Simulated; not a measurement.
# YPd2P2, r2SCAN +U with spin-orbit coupling: a self-consistent calculation at fixed positions

Program: an electronic-structure code (development build), plane waves with its own PAW datasets. The cell is a known structure type with other elements put in, at an estimated volume. It was generated, and needn't be a real material.

## Input

Lengths are in Å, energies in eV and positions fractional. Keys for the starting density, mixing and convergence are left out.

```yaml
crystal:
  lattice:
    - [0.0, 4.237487, 0.0]
    - [4.237487, 0.0, 0.0]
    - [2.118743, 2.118743, -5.055193]
  atoms:
    - { symbol: "Y", position: [0.0, 0.0, 0.0] }
    - { symbol: Pd, position: [0.75, 0.25, 0.5] }
    - { symbol: Pd, position: [0.25, 0.75, 0.5] }
    - { symbol: P, position: [0.375, 0.375, 0.25] }
    - { symbol: P, position: [0.625, 0.625, 0.75] }
kpoints:
  mp_grid: { grid: [5, 5, 4], shift: [0.5, 0.5, 0.5] }
magnetization:
  noncollinear: true
  spin_orbit: true
scf:
  occupations: { method: fermi_dirac }
hamiltonian:
  pseudopotentials: { kind: paw_fr }
  xc: r2scan
  hubbard:
    projectors: all-electron-ortho-atomic
    sites: [{ species: Pd, l: d, u_eff: 1.55 }]
    double_counting: amf
basis:
  ecutwfc: 500
```

## Result

- Free energy: -19334.4619 eV per cell, -3866.8924 eV per atom (its zero depends on the PAW datasets)
- Energy extrapolated to zero smearing: -19334.4372 eV per cell
- Valence electrons: 57
- k-points at the start of the run: 30
- Spin: spinor wavefunctions, with every site's spin moment under 0.01 μB

Electrons near each atom are the smooth valence density's integral over a sphere (radii in Å: Y 1.40, Pd 1.40, P 1.39). The spheres may overlap, only waves up to 11 Å⁻¹ are summed, and the values aren't ionic charges.

| Atom | Electrons |
|---|---|
| Y 1 | 8.68 |
| Pd 2 | 17.51 |
| Pd 3 | 17.51 |
| P 4 | 4.68 |
| P 5 | 4.68 |

Eigenvalues of the Hubbard occupation matrices (spin and orbital together):

- Pd 2 4d: 0.90 0.90 0.91 0.91 0.92 0.92 0.95 0.95 0.97 0.97
- Pd 3 4d: 0.90 0.90 0.91 0.91 0.92 0.92 0.95 0.95 0.97 0.97

Long-wave Fourier components of the smooth valence density, as its integral over the cell times exp(-iG·r), in electrons:

| h k l | d, Å | Re | Im |
|---|---|---|---|
| 0 0 1 | 5.055 | -22.6 | 0.00 |
| 0 1 0 | 3.908 | 2.81 | 0.00 |
| 0 1 1 | 3.908 | 2.81 | 0.00 |
| 1 0 0 | 3.908 | 2.81 | 0.00 |
| 1 0 1 | 3.908 | 2.81 | 0.00 |
| 1 1 1 | 2.996 | -14.8 | 0.00 |
| 1 -1 0 | 2.996 | -14.8 | 0.00 |
| 0 1 2 | 2.638 | 6.14 | 0.00 |
| 1 0 2 | 2.638 | 6.14 | 0.00 |
| 0 1 -1 | 2.638 | 6.15 | 0.00 |
| 1 0 -1 | 2.638 | 6.15 | 0.00 |
| 1 1 0 | 2.578 | 24.7 | 0.00 |
| 1 1 2 | 2.578 | 24.7 | 0.00 |
| 1 -1 1 | 2.578 | 24.7 | 0.00 |

This state isn't known to be the ground state.
